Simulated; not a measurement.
# F6CrCs2, r2SCAN: a self-consistent calculation at fixed positions

Program: an electronic-structure code (development build), plane waves with its own PAW datasets. The cell is strained, with displaced atoms. It was generated, and needn't be a real material.

## Input

Lengths are in Å, energies in eV and positions fractional. Keys for the starting density, mixing and convergence are left out.

```yaml
crystal:
  lattice:
    - [-0.004193, 4.579929, 4.583751]
    - [4.583555, -0.00628, 4.585838]
    - [4.575141, 4.573602, 0.002135]
  atoms:
    - { symbol: F, position: [0.823226, 0.201972, 0.18174] }
    - { symbol: F, position: [0.192111, 0.832258, 0.192086] }
    - { symbol: F, position: [0.245416, 0.765365, 0.813197] }
    - { symbol: F, position: [0.807375, 0.222667, 0.764913] }
    - { symbol: F, position: [0.205406, 0.180257, 0.801804] }
    - { symbol: F, position: [0.771184, 0.833307, 0.197794] }
    - { symbol: Cr, position: [0.00554, 0.033979, 0.988769], spin: 3.0 }
    - { symbol: Cs, position: [0.245583, 0.252915, 0.230016] }
    - { symbol: Cs, position: [0.792989, 0.695139, 0.746628] }
kpoints:
  mp_grid: { grid: [4, 4, 4], shift: [0.5, 0.5, 0.0] }
magnetization:
  spin_polarized: true
scf:
  occupations: { method: fermi_dirac }
hamiltonian:
  pseudopotentials: { kind: paw }
  xc: r2scan
basis:
  ecutwfc: 500
```

## Result

- Free energy: -19621.3870 eV per cell, -2180.1541 eV per atom (its zero depends on the PAW datasets)
- Energy extrapolated to zero smearing: -19621.3803 eV per cell
- Valence electrons: 74
- k-points at the start of the run: 32
- Spin: collinear
- Total spin moment of the cell: about 2.0 μB

Electrons near each atom are the smooth valence density's integral over a sphere (radii in Å: F 0.96, Cr 1.40, Cs 1.40). The spheres may overlap, only waves up to 11 Å⁻¹ are summed, and the values aren't ionic charges. The spin moments are the program's own, from other spheres that don't overlap.

| Atom | Electrons | Spin moment, μB |
|---|---|---|
| F 1 | 6.82 | 0.01 |
| F 2 | 6.77 | 0.05 |
| F 3 | 6.69 | -0.02 |
| F 4 | 6.72 | 0.04 |
| F 5 | 6.87 | 0.02 |
| F 6 | 6.70 | -0.01 |
| Cr 7 | 16.03 | 1.42 |
| Cs 8 | 6.68 | 0.00 |
| Cs 9 | 6.68 | 0.00 |

Long-wave Fourier components of the smooth valence density, as its integral over the cell times exp(-iG·r), in electrons:

| h k l | d, Å | Re | Im |
|---|---|---|---|
| 0 1 0 | 5.297 | 22.3 | -3.33 |
| 1 0 0 | 5.294 | 23.9 | -1.05 |
| 1 1 1 | 5.287 | 23.8 | -2.19 |
| 0 0 1 | 5.284 | 24.7 | 1.37 |
| 1 1 0 | 4.584 | 15.6 | -7.09 |
| 0 1 1 | 4.581 | 15.7 | -6.31 |
| 1 0 1 | 4.580 | 15.0 | -2.12 |
| 1 -1 0 | 3.244 | 8.12 | 2.86 |
| 1 2 1 | 3.242 | 9.29 | -4.05 |
| 2 1 1 | 3.240 | 7.91 | -6.23 |
| 0 1 -1 | 3.240 | 9.88 | 2.24 |
| 1 0 -1 | 3.239 | 8.89 | -2.49 |
| 1 1 2 | 3.235 | 9.37 | 0.32 |
| 0 2 1 | 2.765 | 12.8 | -5.67 |

This state isn't known to be the ground state.
